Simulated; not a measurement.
# W2Fe2O8, PBE +U: a self-consistent calculation at fixed positions

Program: an electronic-structure code (development build), plane waves with its own PAW datasets. The cell matches entry 1567215 of the Crystallography Open Database, at 0.994 times its volume per atom.

## Input

Lengths are in Å, energies in eV and positions fractional. Keys for the starting density, mixing and convergence are left out.

```yaml
crystal:
  lattice:
    - [4.72608891, 0.0, 0.0]
    - [0.0, 5.73029659, 0.0]
    - [-0.00696653, 0.0, 4.98234326]
  atoms:
    - { symbol: W, position: [0.0, 0.16416, 0.25] }
    - { symbol: W, position: [0.0, 0.83584, 0.75] }
    - { symbol: Fe, position: [0.5, 0.32319, 0.75] }
    - { symbol: Fe, position: [0.5, 0.67681, 0.25] }
    - { symbol: O, position: [0.2167, 0.39683, 0.5833] }
    - { symbol: O, position: [0.7833, 0.39683, 0.9167] }
    - { symbol: O, position: [0.7833, 0.60317, 0.4167] }
    - { symbol: O, position: [0.2167, 0.60317, 0.0833] }
    - { symbol: O, position: [0.2583, 0.22504, 0.09] }
    - { symbol: O, position: [0.7417, 0.22504, 0.41] }
    - { symbol: O, position: [0.7417, 0.77496, 0.91] }
    - { symbol: O, position: [0.2583, 0.77496, 0.59] }
kpoints:
  mp_grid: { grid: [4, 3, 4], shift: [0.5, 0.0, 0.0] }
magnetization:
  spin_polarized: true
scf:
  occupations: { method: fermi_dirac }
hamiltonian:
  pseudopotentials: { kind: paw }
  xc: pbe
  hubbard:
    projectors: all-electron-ortho-atomic
    sites: [{ species: Fe, l: d, u: 3.84, j: 0.61 }]
basis:
  ecutwfc: 420
```

## Result

- Free energy: -34238.7624 eV per cell, -2853.2302 eV per atom (its zero depends on the PAW datasets)
- Energy extrapolated to zero smearing: -34238.6961 eV per cell
- Valence electrons: 108
- k-points at the start of the run: 16
- Spin: collinear
- Total spin moment of the cell: about 4.8 μB

Electrons near each atom are the smooth valence density's integral over a sphere (radii in Å: W 1.40, Fe 1.40, O 0.95). The spheres may overlap, only waves up to 11 Å⁻¹ are summed, and the values aren't ionic charges. The spin moments are the program's own, from other spheres that don't overlap.

| Atom | Electrons | Spin moment, μB |
|---|---|---|
| W 1 | 15.41 | -0.04 |
| W 2 | 15.41 | -0.04 |
| Fe 3 | 17.28 | 2.11 |
| Fe 4 | 17.28 | 2.11 |
| O 5 | 5.71 | 0.02 |
| O 6 | 5.71 | 0.02 |
| O 7 | 5.71 | 0.02 |
| O 8 | 5.71 | 0.02 |
| O 9 | 6.26 | -0.01 |
| O 10 | 6.26 | -0.01 |
| O 11 | 6.26 | -0.01 |
| O 12 | 6.26 | -0.01 |

Long-wave Fourier components of the smooth valence density, as the integral over the cell of the density times exp(-iG·r), in electrons:

| h k l | d, Å | Re | Im |
|---|---|---|---|
| 0 1 0 | 5.730 | -15.4 | 0.00 |
| 1 0 0 | 4.726 | -3.08 | 0.00 |
| 0 1 1 | 3.760 | 2.75 | 0.00 |
| 0 1 -1 | 3.760 | -2.75 | 0.00 |
| 1 1 0 | 3.646 | 16.5 | 0.00 |
| 1 -1 0 | 3.646 | 16.5 | 0.00 |
| 1 1 -1 | 2.944 | 24.8 | 0.00 |
| 1 -1 -1 | 2.944 | -24.8 | 0.00 |
| 1 1 1 | 2.941 | -36.1 | 0.00 |
| 1 -1 1 | 2.941 | 36.1 | 0.00 |
| 0 2 0 | 2.865 | -31.6 | 0.00 |
| 0 0 2 | 2.491 | -17.4 | 0.00 |
| 0 2 1 | 2.484 | -36.2 | 0.00 |
| 0 2 -1 | 2.484 | 36.2 | 0.00 |

This state isn't known to be the ground state.
